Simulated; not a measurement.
# TiO3Sb, HSE06: a self-consistent calculation at fixed positions

Program: an electronic-structure code (development build), plane waves with its own PAW datasets. The cell is a known structure type with other elements put in, then strained and with its atoms displaced. It was generated, and needn't be a real material.

## Input

Lengths are in Å, energies in eV and positions fractional. Keys for the starting density, mixing and convergence are left out.

```yaml
crystal:
  lattice:
    - [3.897519, -0.039401, 0.079489]
    - [-0.039401, 3.902418, 0.101083]
    - [0.079489, 0.101083, 3.925316]
  atoms:
    - { symbol: Ti, position: [0.520693, 0.504893, 0.493135], spin: 1.0 }
    - { symbol: O, position: [0.50539, 0.511853, 0.042176] }
    - { symbol: O, position: [0.981432, 0.494737, 0.474288] }
    - { symbol: O, position: [0.474456, 0.001224, 0.484022] }
    - { symbol: Sb, position: [0.966175, 0.008682, 0.009879] }
kpoints:
  mp_grid: { grid: [3, 3, 3], shift: [0, 0, 0] }
magnetization:
  spin_polarized: true
scf:
  occupations: { method: fermi_dirac, width: 0.0133 }
hamiltonian:
  pseudopotentials: { kind: paw }
  xc: hse06
basis:
  ecutwfc: 420
```

## Result

The hybrid ran on the mesh above. Its free energy and density were then corrected to a 5×5×5 mesh, by adding the change that a PBE run showed between the two meshes.

- Free energy: -10690.2106 eV per cell, -2138.0421 eV per atom (its zero depends on the PAW datasets)
- Valence electrons: 45
- k-points at the start of the run: 14
- Spin: collinear
- Total spin moment of the cell: about -0.8 μB

Electrons near each atom are the smooth valence density's integral over a sphere (radii in Å: Ti 1.40, O 0.95, Sb 1.40). The spheres may overlap, only waves up to 11 Å⁻¹ are summed, and the values aren't ionic charges. The spin moments are the program's own, from other spheres that don't overlap.

| Atom | Electrons | Spin moment, μB |
|---|---|---|
| Ti 1 | 12.34 | -0.08 |
| O 2 | 5.77 | -0.02 |
| O 3 | 5.76 | -0.02 |
| O 4 | 5.73 | -0.02 |
| Sb 5 | 12.65 | -0.26 |

Long-wave Fourier components of the smooth valence density, as its integral over the cell times exp(-iG·r), in electrons:

| h k l | d, Å | Re | Im |
|---|---|---|---|
| 0 0 1 | 3.919 | -3.21 | -3.72 |
| 0 1 0 | 3.898 | -3.12 | -0.13 |
| 1 0 0 | 3.894 | -3.27 | 3.27 |
| 0 1 1 | 2.839 | 10.9 | 1.04 |
| 1 0 1 | 2.821 | 10.8 | 1.86 |
| 1 -1 0 | 2.785 | 10.4 | 0.56 |
| 1 1 0 | 2.725 | 10.3 | -1.56 |
| 1 0 -1 | 2.707 | 10.1 | 0.45 |
| 0 1 -1 | 2.694 | 10.4 | -1.35 |
| 1 1 1 | 2.310 | 11.6 | 2.01 |
| 1 -1 -1 | 2.279 | 11.5 | 4.08 |
| 1 -1 1 | 2.262 | 11.4 | 2.68 |
| 1 1 -1 | 2.172 | 11.3 | 3.18 |
| 0 0 2 | 1.959 | 18.6 | -0.30 |

This state isn't known to be the ground state. A hybrid can settle in a wrong state on a partly filled d or f shell, so these values are doubtful.
